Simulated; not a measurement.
# Ce4Co2SnSi4, PBE: a self-consistent calculation at fixed positions

Program: an electronic-structure code (development build), plane waves with its own PAW datasets. The cell is a known structure type with other elements put in, at an estimated volume. It was generated, and needn't be a real material.

## Input

Lengths are in Å, energies in eV and positions fractional. Keys for the starting density, mixing and convergence are left out.

```yaml
crystal:
  lattice:
    - [0.0, 4.315385, 0.0]
    - [7.929486, -2.157692, 0.0]
    - [2.176472, 0.0, -6.889926]
  atoms:
    - { symbol: Ce, position: [0.34577, 0.69154, 0.94263] }
    - { symbol: Ce, position: [0.65423, 0.30846, 0.05737] }
    - { symbol: Ce, position: [0.5891, 0.1782, 0.62048] }
    - { symbol: Ce, position: [0.4109, 0.8218, 0.37952] }
    - { symbol: Co, position: [0.21787, 0.43574, 0.3752] }
    - { symbol: Co, position: [0.78213, 0.56426, 0.6248] }
    - { symbol: Sn, position: [0.0, 0.0, 0.0] }
    - { symbol: Si, position: [0.06687, 0.13374, 0.34539] }
    - { symbol: Si, position: [0.93313, 0.86626, 0.65461] }
    - { symbol: Si, position: [0.21158, 0.42316, 0.71979] }
    - { symbol: Si, position: [0.78842, 0.57684, 0.28021] }
kpoints:
  mp_grid: { grid: [4, 3, 3], shift: [0.5, 0.5, 0.0] }
magnetization:
  spin_polarized: false
scf:
  occupations: { method: fermi_dirac }
  lower_state_search: "off"
hamiltonian:
  pseudopotentials: { kind: paw }
  xc: pbe
basis:
  ecutwfc: 420
```

## Result

- Free energy: -45129.4478 eV per cell, -4102.6771 eV per atom (its zero depends on the PAW datasets)
- Energy extrapolated to zero smearing: -45129.0431 eV per cell
- Valence electrons: 112
- k-points at the start of the run: 18
- Spin: not polarised

Electrons near each atom are the smooth valence density's integral over a sphere (radii in Å: Ce 1.40, Co 1.39, Sn 1.40, Si 1.40). The spheres may overlap, only waves up to 11 Å⁻¹ are summed, and the values aren't ionic charges.

| Atom | Electrons |
|---|---|
| Ce 1 | 9.35 |
| Ce 2 | 9.35 |
| Ce 3 | 9.36 |
| Ce 4 | 9.36 |
| Co 5 | 16.72 |
| Co 6 | 16.72 |
| Sn 7 | 12.28 |
| Si 8 | 3.36 |
| Si 9 | 3.36 |
| Si 10 | 3.39 |
| Si 11 | 3.39 |

Long-wave Fourier components of the smooth valence density, as its integral over the cell times exp(-iG·r), in electrons:

| h k l | d, Å | Re | Im |
|---|---|---|---|
| 0 1 0 | 7.561 | -17.0 | 0.00 |
| 0 0 1 | 6.890 | -11.0 | 0.00 |
| 0 1 1 | 6.087 | 14.7 | 0.00 |
| 0 1 -1 | 4.467 | 23.7 | 0.00 |
| 1 0 0 | 4.150 | 1.07 | 0.00 |
| 1 -1 0 | 4.150 | 1.07 | 0.00 |
| 0 2 1 | 3.838 | 11.0 | 0.00 |
| 0 2 0 | 3.781 | 13.4 | 0.00 |
| 1 0 1 | 3.692 | -13.1 | 0.00 |
| 1 -1 -1 | 3.692 | -13.1 | 0.00 |
| 0 1 2 | 3.566 | 3.04 | 0.00 |
| 0 0 2 | 3.445 | 14.3 | 0.00 |
| 1 0 -1 | 3.432 | 22.2 | 0.00 |
| 1 -1 1 | 3.432 | 22.2 | 0.00 |

This state isn't known to be the ground state.
